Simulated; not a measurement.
# CH4, r2SCAN: a self-consistent calculation at fixed positions

Program: an electronic-structure code (development build), plane waves with its own PAW datasets. The system is an isolated atom, molecule or cluster in a periodic box.

## Input

Lengths are in Å, energies in eV and positions fractional. Keys for the starting density, mixing and convergence are left out.

```yaml
crystal:
  lattice:
    - [11.027367, 0.0, 0.0]
    - [0.0, 11.212212, 0.0]
    - [0.0, 0.0, 11.353222]
  atoms:
    - { symbol: C, position: [0.491946718, 0.503057927, 0.512784036] }
    - { symbol: H, position: [0.434471178, 0.506752544, 0.577998839] }
    - { symbol: H, position: [0.46129182, 0.509140008, 0.422001161] }
    - { symbol: H, position: [0.565528822, 0.427308465, 0.523128262] }
    - { symbol: H, position: [0.55791042, 0.572691535, 0.511286151] }
kpoints:
  mp_grid: { grid: [1, 1, 1], shift: [0.0, 0.0, 0.0] }
magnetization:
  spin_polarized: false
scf:
  occupations: { method: gaussian, width: 0.158 }
  lower_state_search: "off"
hamiltonian:
  pseudopotentials: { kind: paw }
  xc: r2scan
basis:
  ecutwfc: 500
```

## Result

- Free energy: -316.0637 eV per cell, -63.2127 eV per atom (its zero depends on the PAW datasets)
- Energy extrapolated to zero smearing: -316.0637 eV per cell
- Valence electrons: 8
- k-points at the start of the run: 1
- Spin: not polarised

Electrons near each atom are the smooth valence density's integral over a sphere (radii in Å: C 1.06, H 0.66). The spheres may overlap, only waves up to 11 Å⁻¹ are summed, and the values aren't ionic charges.

| Atom | Electrons |
|---|---|
| C 1 | 4.67 |
| H 2 | 1.03 |
| H 3 | 0.88 |
| H 4 | 0.77 |
| H 5 | 0.91 |

Long-wave Fourier components of the smooth valence density, as its integral over the cell times exp(-iG·r), in electrons:

| h k l | d, Å | Re | Im |
|---|---|---|---|
| 0 0 1 | 11.353 | -7.50 | 0.52 |
| 0 1 0 | 11.212 | -7.52 | 0.15 |
| 1 0 0 | 11.027 | -7.48 | -0.09 |
| 0 1 1 | 7.978 | 7.07 | -0.63 |
| 0 1 -1 | 7.978 | 7.03 | 0.34 |
| 1 0 1 | 7.910 | 7.01 | -0.43 |
| 1 0 -1 | 7.910 | 7.01 | 0.50 |
| 1 1 0 | 7.862 | 7.07 | 0.00 |
| 1 -1 0 | 7.862 | 6.99 | 0.31 |
| 1 1 1 | 6.464 | -6.66 | 0.49 |
| 1 1 -1 | 6.464 | -6.61 | -0.40 |
| 1 -1 1 | 6.464 | -6.54 | 0.18 |
| 1 -1 -1 | 6.464 | -6.57 | -0.66 |
| 0 0 2 | 5.677 | 6.17 | -0.93 |

This state isn't known to be the ground state.
